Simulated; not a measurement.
# O6Bi2Cd, r2SCAN: a self-consistent calculation at fixed positions

Program: an electronic-structure code (development build), plane waves with its own PAW datasets. The cell is a known structure type with other elements put in, then strained and with its atoms displaced. It was generated, and needn't be a real material.

## Input

Lengths are in Å, energies in eV and positions fractional. Keys for the starting density, mixing and convergence are left out.

```yaml
crystal:
  lattice:
    - [1.949092, 3.60805, 0.056737]
    - [-1.989571, 3.631421, 0.00104]
    - [0.136315, 0.081642, 10.211536]
  atoms:
    - { symbol: O, position: [0.675855, 0.69442, 0.666388] }
    - { symbol: O, position: [0.344672, 0.306016, 0.34295] }
    - { symbol: O, position: [0.717431, 0.704414, 0.956489] }
    - { symbol: O, position: [0.330569, 0.320946, 0.067997] }
    - { symbol: Bi, position: [0.699877, 0.63995, 0.357196] }
    - { symbol: Bi, position: [0.323083, 0.354076, 0.630248] }
    - { symbol: O, position: [0.003922, 0.967155, 0.212855] }
    - { symbol: O, position: [0.034859, 0.983781, 0.786498] }
    - { symbol: Cd, position: [0.018836, 0.978656, 0.996796] }
kpoints:
  mp_grid: { grid: [5, 5, 2], shift: [0.0, 0.5, 0.5] }
magnetization:
  spin_polarized: false
scf:
  occupations: { method: fermi_dirac }
  lower_state_search: "off"
hamiltonian:
  pseudopotentials: { kind: paw }
  xc: r2scan
basis:
  ecutwfc: 500
```

## Result

- Free energy: -36485.0483 eV per cell, -4053.8943 eV per atom (its zero depends on the PAW datasets)
- Energy extrapolated to zero smearing: -36484.8948 eV per cell
- Valence electrons: 86
- k-points at the start of the run: 25
- Spin: not polarised

Electrons near each atom are the smooth valence density's integral over a sphere (radii in Å: O 0.95, Bi 1.40, Cd 1.40). The spheres may overlap, only waves up to 11 Å⁻¹ are summed, and the values aren't ionic charges.

| Atom | Electrons |
|---|---|
| O 1 | 5.52 |
| O 2 | 5.56 |
| O 3 | 5.32 |
| O 4 | 5.26 |
| Bi 5 | 12.51 |
| Bi 6 | 12.50 |
| O 7 | 5.40 |
| O 8 | 5.40 |
| Cd 9 | 18.68 |

Long-wave Fourier components of the smooth valence density, as its integral over the cell times exp(-iG·r), in electrons:

| h k l | d, Å | Re | Im |
|---|---|---|---|
| 0 0 1 | 10.208 | 8.56 | -0.99 |
| 0 0 2 | 5.104 | 7.09 | -0.57 |
| 1 1 0 | 3.619 | 2.21 | 3.09 |
| 0 1 0 | 3.476 | 6.04 | 3.51 |
| 1 0 0 | 3.442 | 8.96 | -1.56 |
| 1 1 1 | 3.429 | 17.4 | 1.16 |
| 0 0 3 | 3.402 | 37.0 | 0.67 |
| 1 1 -1 | 3.394 | 20.6 | -0.23 |
| 0 1 -1 | 3.307 | 22.0 | 2.24 |
| 1 0 1 | 3.293 | 23.0 | -0.48 |
| 0 1 1 | 3.274 | 21.7 | 4.68 |
| 1 0 -1 | 3.230 | 17.2 | -1.58 |
| 1 1 2 | 2.975 | 15.6 | 1.77 |
| 1 1 -2 | 2.930 | -7.17 | 1.63 |

This state isn't known to be the ground state.
